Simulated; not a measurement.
# Sr2CuO2Cl2, a composed functional: a self-consistent calculation at fixed positions

Program: an electronic-structure code (development build), plane waves with its own PAW datasets. The cell is strained, with displaced atoms. It was generated, and needn't be a real material.

## Input

Lengths are in Å, energies in eV and positions fractional. Keys for the starting density, mixing and convergence are left out.

```yaml
crystal:
  lattice:
    - [-0.02093, 3.983096, -0.043838]
    - [3.993456, -0.02093, -0.003668]
    - [1.993469, 2.067204, -7.831797]
  atoms:
    - { symbol: Sr, position: [0.372125, 0.405187, 0.217381] }
    - { symbol: Sr, position: [0.599384, 0.61405, 0.791188] }
    - { symbol: Cu, position: [0.011065, 0.002308, 0.005628] }
    - { symbol: O, position: [0.48337, 0.00099, 0.997719] }
    - { symbol: O, position: [0.011863, 0.51505, 0.997162] }
    - { symbol: Cl, position: [0.184581, 0.167191, 0.630746] }
    - { symbol: Cl, position: [0.794982, 0.820412, 0.360735] }
kpoints:
  mp_grid: { grid: [5, 5, 3], shift: [0.5, 0.5, 0.0] }
magnetization:
  spin_polarized: false
scf:
  occupations: { method: fermi_dirac }
  lower_state_search: "off"
hamiltonian:
  pseudopotentials: { kind: paw }
  xc: { exchange: r2scan, correlation: pbesol }
basis:
  ecutwfc: 500
```

## Result

- Free energy: -17084.2398 eV per cell, -2440.6057 eV per atom (its zero depends on the PAW datasets)
- Energy extrapolated to zero smearing: -17084.2150 eV per cell
- Valence electrons: 65
- k-points at the start of the run: 38
- Spin: not polarised

Electrons near each atom are the smooth valence density's integral over a sphere (radii in Å: Sr 1.40, Cu 1.40, O 0.95, Cl 1.28). The spheres may overlap, only waves up to 11 Å⁻¹ are summed, and the values aren't ionic charges.

| Atom | Electrons |
|---|---|
| Sr 1 | 8.04 |
| Sr 2 | 8.07 |
| Cu 3 | 18.96 |
| O 4 | 5.73 |
| O 5 | 5.72 |
| Cl 6 | 6.29 |
| Cl 7 | 6.30 |

Long-wave Fourier components of the smooth valence density, as the integral over the cell of the density times exp(-iG·r), in electrons:

| h k l | d, Å | Re | Im |
|---|---|---|---|
| 0 0 1 | 7.807 | 25.3 | -0.76 |
| 0 0 2 | 3.903 | 14.4 | -0.29 |
| 1 0 1 | 3.879 | 10.7 | -2.77 |
| 0 1 1 | 3.871 | 10.0 | 0.69 |
| 0 1 0 | 3.867 | 10.8 | 0.97 |
| 1 0 0 | 3.838 | 10.1 | -2.63 |
| 1 0 2 | 3.197 | 11.0 | -3.68 |
| 0 1 2 | 3.171 | 11.8 | -2.07 |
| 0 1 -1 | 3.165 | 11.4 | 0.52 |
| 1 0 -1 | 3.130 | 12.1 | -1.09 |
| 1 -1 0 | 2.835 | 20.4 | 0.09 |
| 1 1 1 | 2.805 | 20.2 | -0.66 |
| 1 -1 1 | 2.677 | 4.31 | -1.81 |
| 1 1 2 | 2.654 | 3.58 | -2.72 |

This state isn't known to be the ground state.
